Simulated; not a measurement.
# Ni2F4, r2SCAN: a self-consistent calculation at fixed positions

Program: an electronic-structure code (development build), plane waves with its own PAW datasets. The cell is a known structure type with other elements put in, at an estimated volume. It was generated, and needn't be a real material.

## Input

Lengths are in Å, energies in eV and positions fractional. Keys for the starting density, mixing and convergence are left out.

```yaml
crystal:
  lattice:
    - [4.6578186, 0.0, 0.0]
    - [0.0, 4.6578186, 0.0]
    - [0.0, 0.0, 3.06182487]
  atoms:
    - { symbol: Ni, position: [0.0, 0.0, 0.0], spin: 2.0 }
    - { symbol: Ni, position: [0.5, 0.5, 0.5], spin: -2.0 }
    - { symbol: F, position: [0.304, 0.304, 0.0] }
    - { symbol: F, position: [0.696, 0.696, 0.0] }
    - { symbol: F, position: [0.804, 0.196, 0.5] }
    - { symbol: F, position: [0.196, 0.804, 0.5] }
kpoints:
  mp_grid: { grid: [4, 4, 6], shift: [0.0, 0.0, 0.0] }
magnetization:
  spin_polarized: true
scf:
  occupations: { method: fermi_dirac }
hamiltonian:
  pseudopotentials: { kind: paw }
  xc: r2scan
basis:
  ecutwfc: 500
```

## Result

- Free energy: -14931.5367 eV per cell, -2488.5894 eV per atom (its zero depends on the PAW datasets)
- Energy extrapolated to zero smearing: -14931.5367 eV per cell
- Valence electrons: 64
- k-points at the start of the run: 28
- Spin: collinear
- Total spin moment of the cell: about 0.0 μB

Electrons near each atom are the smooth valence density's integral over a sphere (radii in Å: Ni 1.38, F 0.96). The spheres may overlap, only waves up to 11 Å⁻¹ are summed, and the values aren't ionic charges. The spin moments are the program's own, from other spheres that don't overlap.

| Atom | Electrons | Spin moment, μB |
|---|---|---|
| Ni 1 | 17.58 | 1.71 |
| Ni 2 | 17.58 | -1.71 |
| F 3 | 6.76 | -0.04 |
| F 4 | 6.76 | -0.04 |
| F 5 | 6.76 | 0.04 |
| F 6 | 6.76 | 0.04 |

Long-wave Fourier components of the smooth valence density, as its integral over the cell times exp(-iG·r), in electrons:

| h k l | d, Å | Re | Im |
|---|---|---|---|
| 1 1 0 | 3.294 | 30.3 | 0.00 |
| 1 -1 0 | 3.294 | 30.3 | 0.00 |
| 0 1 1 | 2.558 | 18.2 | 0.00 |
| 0 1 -1 | 2.558 | 18.2 | 0.00 |
| 1 0 1 | 2.558 | 18.2 | 0.00 |
| 1 0 -1 | 2.558 | 18.2 | 0.00 |
| 0 2 0 | 2.329 | 9.09 | 0.00 |
| 2 0 0 | 2.329 | 9.09 | 0.00 |
| 1 1 1 | 2.243 | -15.9 | 0.00 |
| 1 1 -1 | 2.243 | -15.9 | 0.00 |
| 1 -1 1 | 2.243 | 15.9 | 0.00 |
| 1 -1 -1 | 2.243 | 15.9 | 0.00 |
| 1 2 0 | 2.083 | 9.90 | 0.00 |
| 1 -2 0 | 2.083 | -9.90 | 0.00 |

This state isn't known to be the ground state.
